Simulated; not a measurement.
# Sm2Ge4Si2Li, PBE: a self-consistent calculation at fixed positions

Program: an electronic-structure code (development build), plane waves with its own PAW datasets. The cell is a known structure type with other elements put in, at an estimated volume. It was generated, and needn't be a real material.

## Input

Lengths are in Å, energies in eV and positions fractional. Keys for the starting density, mixing and convergence are left out.

```yaml
crystal:
  lattice:
    - [4.1612116, 0.0, 0.0]
    - [2.08060631, -10.57183806, 0.0]
    - [0.0, 0.0, -4.38622344]
  atoms:
    - { symbol: Sm, position: [0.16537, 0.66926, 0.0], spin: 5.0 }
    - { symbol: Sm, position: [0.83463, 0.33074, 0.0], spin: -5.0 }
    - { symbol: Ge, position: [0.05651, 0.88698, 0.5] }
    - { symbol: Ge, position: [0.94349, 0.11302, 0.5] }
    - { symbol: Ge, position: [0.4433, 0.1134, 0.0] }
    - { symbol: Ge, position: [0.5567, 0.8866, 0.0] }
    - { symbol: Si, position: [0.28647, 0.42706, 0.5] }
    - { symbol: Si, position: [0.71353, 0.57294, 0.5] }
    - { symbol: Li, position: [0.0, 0.0, 0.0] }
kpoints:
  mp_grid: { grid: [5, 2, 4], shift: [0.5, 0.0, 0.5] }
magnetization:
  spin_polarized: true
scf:
  occupations: { method: fermi_dirac }
hamiltonian:
  pseudopotentials: { kind: paw }
  xc: pbe
basis:
  ecutwfc: 420
```

## Result

- Free energy: -35147.7250 eV per cell, -3905.3028 eV per atom (its zero depends on the PAW datasets)
- Energy extrapolated to zero smearing: -35147.4638 eV per cell
- Valence electrons: 99
- k-points at the start of the run: 12
- Spin: collinear
- Total spin moment of the cell: about 0.0 μB

Electrons near each atom are the smooth valence density's integral over a sphere (radii in Å: Sm 1.40, Ge 1.40, Si 1.40, Li 1.40). The spheres may overlap, only waves up to 11 Å⁻¹ are summed, and the values aren't ionic charges. The spin moments are the program's own, from other spheres that don't overlap.

| Atom | Electrons | Spin moment, μB |
|---|---|---|
| Sm 1 | 13.72 | 5.53 |
| Sm 2 | 13.72 | -5.52 |
| Ge 3 | 12.92 | 0.00 |
| Ge 4 | 12.92 | 0.00 |
| Ge 5 | 12.97 | 0.00 |
| Ge 6 | 12.97 | 0.00 |
| Si 7 | 3.11 | 0.02 |
| Si 8 | 3.11 | -0.02 |
| Li 9 | 3.68 | 0.00 |

Long-wave Fourier components of the smooth valence density, as its integral over the cell times exp(-iG·r), in electrons:

| h k l | d, Å | Re | Im |
|---|---|---|---|
| 0 1 0 | 10.572 | 22.6 | 0.00 |
| 0 2 0 | 5.286 | -0.54 | 0.00 |
| 0 0 1 | 4.386 | 21.1 | 0.00 |
| 1 1 0 | 4.083 | 12.5 | 0.00 |
| 1 0 0 | 4.083 | 12.5 | 0.00 |
| 0 1 1 | 4.051 | -4.93 | 0.00 |
| 0 1 -1 | 4.051 | -4.93 | 0.00 |
| 1 2 0 | 3.583 | -15.9 | 0.00 |
| 1 -1 0 | 3.583 | -15.9 | 0.00 |
| 0 3 0 | 3.524 | -1.08 | 0.00 |
| 0 2 1 | 3.376 | -9.98 | 0.00 |
| 0 2 -1 | 3.376 | -9.98 | 0.00 |
| 1 0 1 | 2.989 | -25.0 | 0.00 |
| 1 0 -1 | 2.989 | -25.0 | 0.00 |

This state isn't known to be the ground state. An open f shell has many self-consistent states, and a run often ends in a higher one.
